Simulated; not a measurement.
# Ca4H4Br4, a composed functional: a self-consistent calculation at fixed positions

Program: an electronic-structure code (development build), plane waves with its own PAW datasets. The cell is strained, with displaced atoms. It was generated, and needn't be a real material.

## Input

Lengths are in Å, energies in eV and positions fractional. Keys for the starting density, mixing and convergence are left out.

```yaml
crystal:
  lattice:
    - [7.735555, 0.010427, 0.131789]
    - [0.005214, 3.922771, 0.008681]
    - [0.135119, 0.017801, 7.941081]
  atoms:
    - { symbol: Ca, position: [0.002431, 0.448482, 0.125171] }
    - { symbol: Ca, position: [0.493807, 0.527116, 0.155215] }
    - { symbol: Ca, position: [0.24431, 0.976335, 0.861685] }
    - { symbol: Ca, position: [0.773424, 0.038361, 0.846398] }
    - { symbol: H, position: [0.004558, 0.002956, 0.98839] }
    - { symbol: H, position: [0.550921, 0.987122, 0.022304] }
    - { symbol: H, position: [0.21608, 0.371285, 0.981876] }
    - { symbol: H, position: [0.739905, 0.531425, 0.010075] }
    - { symbol: Br, position: [0.039911, 0.546502, 0.700881] }
    - { symbol: Br, position: [0.497315, 0.53186, 0.67289] }
    - { symbol: Br, position: [0.246897, 0.036144, 0.334319] }
    - { symbol: Br, position: [0.747035, 0.049183, 0.307203] }
kpoints:
  mp_grid: { grid: [3, 5, 3], shift: [0.0, 0.0, 0.0] }
magnetization:
  spin_polarized: false
scf:
  occupations: { method: fermi_dirac }
  lower_state_search: "off"
hamiltonian:
  pseudopotentials: { kind: paw }
  xc: { exchange: r2scan, correlation: pbesol }
total_charge: -1
basis:
  ecutwfc: 500
```

## Result

- Free energy: -18570.1991 eV per cell, -1547.5166 eV per atom (its zero depends on the PAW datasets)
- Energy extrapolated to zero smearing: -18570.1103 eV per cell
- Valence electrons: 73
- k-points at the start of the run: 23
- Spin: not polarised

Electrons near each atom are the smooth valence density's integral over a sphere (radii in Å: Ca 1.40, H 0.66, Br 1.40). The spheres may overlap, only waves up to 11 Å⁻¹ are summed, and the values aren't ionic charges.

| Atom | Electrons |
|---|---|
| Ca 1 | 8.59 |
| Ca 2 | 8.47 |
| Ca 3 | 8.68 |
| Ca 4 | 8.48 |
| H 5 | 0.74 |
| H 6 | 0.69 |
| H 7 | 0.75 |
| H 8 | 0.70 |
| Br 9 | 6.25 |
| Br 10 | 6.17 |
| Br 11 | 6.18 |
| Br 12 | 6.21 |

Long-wave Fourier components of the smooth valence density, as its integral over the cell times exp(-iG·r), in electrons:

| h k l | d, Å | Re | Im |
|---|---|---|---|
| 0 0 1 | 7.938 | 16.0 | 0.64 |
| 1 0 0 | 7.732 | 1.62 | -1.95 |
| 1 0 1 | 5.635 | 4.51 | 3.22 |
| 1 0 -1 | 5.447 | 1.89 | -1.88 |
| 0 0 2 | 3.969 | -13.4 | 0.47 |
| 0 1 0 | 3.923 | 0.51 | -2.26 |
| 2 0 0 | 3.866 | -0.41 | -1.55 |
| 1 0 2 | 3.581 | 2.02 | 1.12 |
| 2 0 1 | 3.523 | 1.28 | -5.83 |
| 0 1 1 | 3.523 | -3.70 | 4.55 |
| 0 1 -1 | 3.511 | 3.28 | -7.25 |
| 1 1 0 | 3.502 | 3.71 | -2.26 |
| 1 -1 0 | 3.495 | -0.68 | 4.15 |
| 1 0 -2 | 3.483 | 0.76 | -3.02 |

This state isn't known to be the ground state.
